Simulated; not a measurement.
# In2V2O8, PBE: a self-consistent calculation at fixed positions

Program: an electronic-structure code (development build), plane waves with its own PAW datasets. The cell is a slab in vacuum. It was generated, and needn't be a real material.

## Input

Lengths are in Å, energies in eV and positions fractional. Keys for the starting density, mixing and convergence are left out.

```yaml
crystal:
  lattice:
    - [4.881479, 0.0, 0.0]
    - [2.397345, 9.378827, 0.0]
    - [0.0, 0.0, 19.80156568]
  atoms:
    - { symbol: In, position: [0.001375, 0.500674, 0.50461659] }
    - { symbol: In, position: [0.192417, 0.121609, 0.47808558] }
    - { symbol: V, position: [0.393108, 0.707076, 0.42925899], spin: 2.0 }
    - { symbol: V, position: [0.803122, 0.908427, 0.55586648], spin: 2.0 }
    - { symbol: O, position: [0.859069, 0.292433, 0.52200142] }
    - { symbol: O, position: [0.402775, 0.170387, 0.57074101] }
    - { symbol: O, position: [0.328652, 0.326841, 0.45721508] }
    - { symbol: O, position: [0.999719, 0.024091, 0.56421129] }
    - { symbol: O, position: [0.008858, 0.741579, 0.55093214] }
    - { symbol: O, position: [0.639888, 0.951472, 0.47926368] }
    - { symbol: O, position: [0.181917, 0.869119, 0.43044152] }
    - { symbol: O, position: [0.54384, 0.670958, 0.50577995] }
kpoints:
  mp_grid: { grid: [4, 2, 1], shift: [0.0, 0.0, 0.0] }
magnetization:
  spin_polarized: true
scf:
  occupations: { method: fermi_dirac }
hamiltonian:
  pseudopotentials: { kind: paw }
  xc: pbe
efield:
  axis: 3
  dipole_correction: true
  amplitude: -0.05
basis:
  ecutwfc: 420
```

## Result

- Free energy: -21548.3131 eV per cell, -1795.6928 eV per atom (its zero depends on the PAW datasets)
- Energy extrapolated to zero smearing: -21548.2185 eV per cell
- Valence electrons: 100
- k-points at the start of the run: 6
- Spin: collinear
- Total spin moment of the cell: about 3.3 μB

Electrons near each atom are the smooth valence density's integral over a sphere (radii in Å: In 1.40, V 1.40, O 0.95). The spheres may overlap, only waves up to 11 Å⁻¹ are summed, and the values aren't ionic charges. The spin moments are the program's own, from other spheres that don't overlap.

| Atom | Electrons | Spin moment, μB |
|---|---|---|
| In 1 | 11.17 | -0.01 |
| In 2 | 11.27 | -0.01 |
| V 3 | 13.43 | 0.61 |
| V 4 | 14.20 | -0.03 |
| O 5 | 5.35 | 0.59 |
| O 6 | 5.27 | 1.03 |
| O 7 | 5.38 | 0.45 |
| O 8 | 5.68 | 0.02 |
| O 9 | 5.64 | 0.01 |
| O 10 | 5.62 | 0.01 |
| O 11 | 5.64 | -0.06 |
| O 12 | 5.61 | -0.07 |

Long-wave Fourier components of the smooth valence density, as its integral over the cell times exp(-iG·r), in electrons:

| h k l | d, Å | Re | Im |
|---|---|---|---|
| 0 0 1 | 19.802 | -94.5 | 0.55 |
| 0 0 2 | 9.901 | 79.5 | -1.19 |
| 0 1 0 | 9.379 | 14.5 | 9.95 |
| 0 1 1 | 8.476 | -9.34 | -4.01 |
| 0 1 -1 | 8.476 | -16.5 | -13.2 |
| 0 1 2 | 6.809 | 2.92 | -3.11 |
| 0 1 -2 | 6.809 | 14.5 | 13.0 |
| 0 0 3 | 6.601 | -58.2 | 1.91 |
| 0 1 3 | 5.398 | 2.97 | 9.61 |
| 0 1 -3 | 5.398 | -8.55 | -9.47 |
| 0 0 4 | 4.950 | 35.1 | -2.53 |
| 1 0 0 | 4.729 | 9.62 | -9.35 |
| 1 1 0 | 4.719 | -5.33 | -1.78 |
| 0 2 0 | 4.689 | -4.43 | -1.17 |

This state isn't known to be the ground state.
